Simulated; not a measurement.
# K2SeI6, PBE: a self-consistent calculation at fixed positions

Program: an electronic-structure code (development build), plane waves with its own PAW datasets. The cell is a known structure type with other elements put in, then strained and with its atoms displaced. It was generated, and needn't be a real material.

## Input

Lengths are in Å, energies in eV and positions fractional. Keys for the starting density, mixing and convergence are left out.

```yaml
crystal:
  lattice:
    - [-0.042169, 5.589789, 5.586198]
    - [5.537843, -0.024685, 5.568713]
    - [5.58769, 5.622152, -0.074532]
  atoms:
    - { symbol: K, position: [0.244677, 0.238378, 0.240122] }
    - { symbol: K, position: [0.754046, 0.760723, 0.755587] }
    - { symbol: Se, position: [0.98601, 0.005905, 0.010264] }
    - { symbol: I, position: [0.749428, 0.265532, 0.244114] }
    - { symbol: I, position: [0.253993, 0.765677, 0.270217] }
    - { symbol: I, position: [0.236618, 0.747266, 0.778692] }
    - { symbol: I, position: [0.737923, 0.231056, 0.766404] }
    - { symbol: I, position: [0.248917, 0.265591, 0.737367] }
    - { symbol: I, position: [0.742596, 0.775618, 0.238014] }
kpoints:
  mp_grid: { grid: [3, 3, 3], shift: [0.5, 0.5, 0.5] }
magnetization:
  spin_polarized: false
scf:
  occupations: { method: cold, width: 0.0656 }
  lower_state_search: "off"
hamiltonian:
  pseudopotentials: { kind: paw }
  xc: pbe
basis:
  ecutwfc: 420
```

## Result

- Free energy: -53627.5787 eV per cell, -5958.6199 eV per atom (its zero depends on the PAW datasets)
- Energy extrapolated to zero smearing: -53627.5787 eV per cell
- Valence electrons: 136
- k-points at the start of the run: 14
- Spin: not polarised

Electrons near each atom are the smooth valence density's integral over a sphere (radii in Å: K 1.40, Se 1.40, I 1.40). The spheres may overlap, only waves up to 11 Å⁻¹ are summed, and the values aren't ionic charges.

| Atom | Electrons |
|---|---|
| K 1 | 7.78 |
| K 2 | 7.79 |
| Se 3 | 14.77 |
| I 4 | 15.08 |
| I 5 | 15.05 |
| I 6 | 15.08 |
| I 7 | 15.06 |
| I 8 | 15.06 |
| I 9 | 15.09 |

Long-wave Fourier components of the smooth valence density, as its integral over the cell times exp(-iG·r), in electrons:

| h k l | d, Å | Re | Im |
|---|---|---|---|
| 0 0 1 | 6.533 | 18.0 | -1.10 |
| 1 0 0 | 6.483 | 13.9 | 1.15 |
| 0 1 0 | 6.456 | 17.9 | -0.58 |
| 1 1 1 | 6.418 | 7.77 | 0.02 |
| 1 0 1 | 5.618 | 28.2 | 4.84 |
| 1 1 0 | 5.614 | 27.9 | 4.67 |
| 0 1 1 | 5.583 | 27.9 | -2.92 |
| 1 0 -1 | 3.992 | -0.17 | 3.64 |
| 0 1 -1 | 3.991 | 0.28 | 2.99 |
| 1 1 2 | 3.963 | 0.72 | 8.85 |
| 1 -1 0 | 3.958 | -0.53 | 2.91 |
| 2 1 1 | 3.951 | 0.12 | 1.89 |
| 1 2 1 | 3.927 | -1.08 | 4.47 |
| 1 1 -1 | 3.409 | 19.6 | 2.24 |

This state isn't known to be the ground state.
